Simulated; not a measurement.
# NbNaS2, PBE +U with spin-orbit coupling: a self-consistent calculation at fixed positions

Program: an electronic-structure code (development build), plane waves with its own PAW datasets. The cell is a known structure type with other elements put in, at an estimated volume. It was generated, and needn't be a real material.

## Input

Lengths are in Å, energies in eV and positions fractional. Keys for the starting density, mixing and convergence are left out.

```yaml
crystal:
  lattice:
    - [1.762487, 3.052714, 0.0]
    - [-1.762487, 3.052714, 0.0]
    - [-1.762487, 1.017568, 6.970688]
  atoms:
    - { symbol: Nb, position: [0.0, 0.0, 0.0], spin: 1, spin_axis: [-0.24271, 0.14013, 0.95993] }
    - { symbol: Na, position: [0.5, 0.0, 0.5] }
    - { symbol: S, position: [0.274, 0.452, 0.822] }
    - { symbol: S, position: [0.726, 0.548, 0.178] }
kpoints:
  mp_grid: { grid: [6, 6, 3], shift: [0.0, 0.0, 0.5] }
magnetization:
  noncollinear: true
  spin_orbit: true
scf:
  occupations: { method: fermi_dirac, width: 0.0384 }
hamiltonian:
  pseudopotentials: { kind: paw_fr }
  xc: pbe
  hubbard:
    projectors: all-electron-ortho-atomic
    sites: [{ species: Nb, l: d, u_eff: 0.51 }]
basis:
  ecutwfc: 420
```

## Result

- Free energy: -7846.5352 eV per cell, -1961.6338 eV per atom (its zero depends on the PAW datasets)
- Energy extrapolated to zero smearing: -7846.5307 eV per cell
- Valence electrons: 34
- k-points at the start of the run: 56
- Spin: spinor wavefunctions, with every site's spin moment under 0.01 μB

Electrons near each atom are the smooth valence density's integral over a sphere (radii in Å: Nb 1.40, Na 1.40, S 1.32). The spheres may overlap, only waves up to 11 Å⁻¹ are summed, and the values aren't ionic charges.

| Atom | Electrons |
|---|---|
| Nb 1 | 11.77 |
| Na 2 | 8.21 |
| S 3 | 5.68 |
| S 4 | 5.68 |

Eigenvalues of the Hubbard occupation matrices (spin and orbital together):

- Nb 1 4d: 0.37 0.37 0.38 0.38 0.45 0.45 0.46 0.46 0.51 0.51

Long-wave Fourier components of the smooth valence density, as the integral over the cell of the density times exp(-iG·r), in electrons:

| h k l | d, Å | Re | Im |
|---|---|---|---|
| 0 0 1 | 6.971 | 7.59 | 0.00 |
| 0 0 2 | 3.485 | 10.6 | 0.00 |
| 0 1 1 | 3.021 | -0.58 | 0.00 |
| 1 0 0 | 3.021 | -0.58 | 0.00 |
| 1 1 0 | 3.021 | -0.58 | 0.00 |
| 0 1 0 | 2.930 | 8.32 | 0.00 |
| 1 0 -1 | 2.930 | 8.32 | 0.00 |
| 1 1 1 | 2.930 | 8.32 | 0.00 |
| 0 1 2 | 2.636 | 15.5 | 0.00 |
| 1 0 1 | 2.636 | 15.5 | 0.00 |
| 1 1 -1 | 2.636 | 15.5 | 0.00 |
| 0 1 -1 | 2.466 | -3.18 | 0.00 |
| 1 0 -2 | 2.466 | -3.18 | 0.00 |
| 1 1 2 | 2.466 | -3.18 | 0.00 |

This state isn't known to be the ground state.
